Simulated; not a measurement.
# Ba4P4Ag4, PBE: a self-consistent calculation at fixed positions

Program: an electronic-structure code (development build), plane waves with its own PAW datasets. The cell is strained, with displaced atoms. It was generated, and needn't be a real material.

## Input

Lengths are in Å, energies in eV and positions fractional. Keys for the starting density, mixing and convergence are left out.

```yaml
crystal:
  lattice:
    - [6.925428, 3.837095, -0.011118]
    - [-2.351167, 3.911038, 0.171147]
    - [2.10819, 4.158794, 8.95304]
  atoms:
    - { symbol: Ba, position: [0.987193, 0.02081, 0.008857] }
    - { symbol: Ba, position: [0.49322, 0.513177, 0.000187] }
    - { symbol: Ba, position: [0.233469, 0.246728, 0.504437] }
    - { symbol: Ba, position: [0.746999, 0.743502, 0.48675] }
    - { symbol: P, position: [0.039685, 0.352096, 0.259465] }
    - { symbol: P, position: [0.555184, 0.864054, 0.251648] }
    - { symbol: P, position: [0.460658, 0.137653, 0.751085] }
    - { symbol: P, position: [0.959231, 0.673899, 0.750654] }
    - { symbol: Ag, position: [0.305799, 0.616732, 0.750034] }
    - { symbol: Ag, position: [0.789529, 0.102683, 0.744354] }
    - { symbol: Ag, position: [0.21587, 0.879685, 0.258841] }
    - { symbol: Ag, position: [0.715974, 0.373061, 0.2588] }
kpoints:
  mp_grid: { grid: [3, 4, 2], shift: [0.5, 0.0, 0.5] }
magnetization:
  spin_polarized: false
scf:
  occupations: { method: fermi_dirac }
  lower_state_search: "off"
hamiltonian:
  pseudopotentials: { kind: paw }
  xc: pbe
basis:
  ecutwfc: 420
```

## Result

- Free energy: -57191.6289 eV per cell, -4765.9691 eV per atom (its zero depends on the PAW datasets)
- Energy extrapolated to zero smearing: -57191.6210 eV per cell
- Valence electrons: 136
- k-points at the start of the run: 12
- Spin: not polarised

Electrons near each atom are the smooth valence density's integral over a sphere (radii in Å: Ba 1.40, P 1.39, Ag 1.40). The spheres may overlap, only waves up to 11 Å⁻¹ are summed, and the values aren't ionic charges.

| Atom | Electrons |
|---|---|
| Ba 1 | 7.36 |
| Ba 2 | 7.36 |
| Ba 3 | 7.38 |
| Ba 4 | 7.40 |
| P 5 | 4.43 |
| P 6 | 4.42 |
| P 7 | 4.43 |
| P 8 | 4.43 |
| Ag 9 | 18.09 |
| Ag 10 | 18.14 |
| Ag 11 | 18.08 |
| Ag 12 | 18.13 |

Long-wave Fourier components of the smooth valence density, as the integral over the cell of the density times exp(-iG·r), in electrons:

| h k l | d, Å | Re | Im |
|---|---|---|---|
| 0 0 1 | 8.854 | -2.90 | -0.88 |
| 1 0 0 | 7.226 | -0.91 | 1.33 |
| 1 0 1 | 7.222 | -0.32 | -2.52 |
| 1 0 -1 | 4.733 | -1.41 | 1.67 |
| 1 0 2 | 4.729 | 1.82 | -1.29 |
| 0 1 1 | 4.490 | -1.79 | 0.77 |
| 0 0 2 | 4.427 | -52.0 | 2.87 |
| 0 1 0 | 4.330 | 1.97 | 0.60 |
| 1 -1 0 | 4.006 | -10.7 | 4.40 |
| 2 0 1 | 3.956 | -12.8 | 5.98 |
| 1 1 1 | 3.886 | -20.8 | 1.55 |
| 1 -1 -1 | 3.745 | 41.8 | -2.11 |
| 0 1 2 | 3.743 | -3.51 | -2.59 |
| 1 1 2 | 3.645 | -36.5 | -1.39 |

This state isn't known to be the ground state.
